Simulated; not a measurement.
# RbP2La, r2SCAN: a self-consistent calculation at fixed positions

Program: an electronic-structure code (development build), plane waves with its own PAW datasets. The cell is a known structure type with other elements put in, then strained and with its atoms displaced. It was generated, and needn't be a real material.

## Input

Lengths are in Å, energies in eV and positions fractional. Keys for the starting density, mixing and convergence are left out.

```yaml
crystal:
  lattice:
    - [2.212193, 3.794078, -0.017441]
    - [-2.130409, 3.746861, -0.008588]
    - [-2.173107, 1.207006, 7.577175]
  atoms:
    - { symbol: Rb, position: [0.440752, 0.01472, 0.479432] }
    - { symbol: P, position: [0.258954, 0.487434, 0.818834] }
    - { symbol: P, position: [0.801857, 0.494331, 0.263723] }
    - { symbol: La, position: [0.016484, 0.972052, 0.978623] }
kpoints:
  mp_grid: { grid: [5, 5, 3], shift: [0.0, 0.0, 0.0] }
magnetization:
  spin_polarized: false
scf:
  occupations: { method: methfessel_paxton, width: 0.0111 }
  lower_state_search: "off"
hamiltonian:
  pseudopotentials: { kind: paw }
  xc: r2scan
basis:
  ecutwfc: 500
```

## Result

- Free energy: -11061.8549 eV per cell, -2765.4637 eV per atom (its zero depends on the PAW datasets)
- Energy extrapolated to zero smearing: -11061.8548 eV per cell
- Valence electrons: 30
- k-points at the start of the run: 38
- Spin: not polarised

Electrons near each atom are the smooth valence density's integral over a sphere (radii in Å: Rb 1.40, P 1.39, La 1.40). The spheres may overlap, only waves up to 11 Å⁻¹ are summed, and the values aren't ionic charges.

| Atom | Electrons |
|---|---|
| Rb 1 | 7.55 |
| P 2 | 4.54 |
| P 3 | 4.20 |
| La 4 | 8.26 |

Long-wave Fourier components of the smooth valence density, as its integral over the cell times exp(-iG·r), in electrons:

| h k l | d, Å | Re | Im |
|---|---|---|---|
| 0 0 1 | 7.577 | 2.80 | -0.14 |
| 0 0 2 | 3.788 | 6.13 | 5.42 |
| 1 0 0 | 3.742 | 1.22 | -2.67 |
| 1 1 0 | 3.723 | -0.48 | -0.83 |
| 0 1 1 | 3.679 | -1.02 | 1.54 |
| 1 0 -1 | 3.610 | 5.20 | -0.38 |
| 1 1 1 | 3.571 | 5.11 | 5.02 |
| 0 1 0 | 3.542 | 5.09 | 0.19 |
| 1 1 -1 | 3.151 | 12.3 | 0.93 |
| 1 0 1 | 3.148 | 11.8 | 0.42 |
| 0 1 2 | 3.117 | 11.4 | 0.71 |
| 1 0 -2 | 2.925 | -1.97 | -2.33 |
| 1 1 2 | 2.892 | -0.44 | -0.34 |
| 0 1 -1 | 2.882 | -0.74 | 0.88 |

This state isn't known to be the ground state.
